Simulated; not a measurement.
# ErPt2Si2, PBE: a self-consistent calculation at fixed positions

Program: an electronic-structure code (development build), plane waves with its own PAW datasets. The cell is a known structure type with other elements put in, then strained and with its atoms displaced. It was generated, and needn't be a real material.

## Input

Lengths are in Å, energies in eV and positions fractional. Keys for the starting density, mixing and convergence are left out.

```yaml
crystal:
  lattice:
    - [-0.005364, 4.045903, -0.000746]
    - [4.022742, -0.005364, -0.020085]
    - [2.033845, 2.021204, -5.064743]
  atoms:
    - { symbol: Er, position: [0.973827, 0.018472, 0.016761] }
    - { symbol: Pt, position: [0.73636, 0.22681, 0.497537] }
    - { symbol: Pt, position: [0.257437, 0.720041, 0.518981] }
    - { symbol: Si, position: [0.338039, 0.293478, 0.258498] }
    - { symbol: Si, position: [0.632757, 0.61784, 0.75761] }
kpoints:
  mp_grid: { grid: [5, 5, 4], shift: [0.0, 0.5, 0.0] }
magnetization:
  spin_polarized: false
scf:
  occupations: { method: fermi_dirac }
  lower_state_search: "off"
hamiltonian:
  pseudopotentials: { kind: paw }
  xc: pbe
basis:
  ecutwfc: 420
```

## Result

- Free energy: -38407.6507 eV per cell, -7681.5301 eV per atom (its zero depends on the PAW datasets)
- Energy extrapolated to zero smearing: -38407.3568 eV per cell
- Valence electrons: 66
- k-points at the start of the run: 51
- Spin: not polarised

Electrons near each atom are the smooth valence density's integral over a sphere (radii in Å: Er 1.40, Pt 1.40, Si 1.40). The spheres may overlap, only waves up to 11 Å⁻¹ are summed, and the values aren't ionic charges.

| Atom | Electrons |
|---|---|
| Er 1 | 20.07 |
| Pt 2 | 17.42 |
| Pt 3 | 17.46 |
| Si 4 | 4.15 |
| Si 5 | 4.03 |

Long-wave Fourier components of the smooth valence density, as its integral over the cell times exp(-iG·r), in electrons:

| h k l | d, Å | Re | Im |
|---|---|---|---|
| 0 0 1 | 5.054 | -11.2 | -0.42 |
| 1 0 1 | 3.757 | 17.1 | 0.75 |
| 1 0 0 | 3.756 | 12.5 | 2.48 |
| 0 1 1 | 3.750 | 11.9 | -4.51 |
| 0 1 0 | 3.725 | 14.1 | -2.55 |
| 1 -1 0 | 2.856 | -5.13 | 6.59 |
| 1 1 1 | 2.849 | -4.77 | -2.99 |
| 0 1 2 | 2.596 | 15.2 | -3.97 |
| 1 0 2 | 2.590 | 10.1 | -0.30 |
| 1 0 -1 | 2.589 | 13.6 | 3.64 |
| 0 1 -1 | 2.570 | 15.6 | 0.55 |
| 0 0 2 | 2.527 | 29.1 | -4.41 |
| 1 -1 -1 | 2.494 | 29.5 | 3.06 |
| 1 1 2 | 2.490 | 30.2 | -0.51 |

This state isn't known to be the ground state.
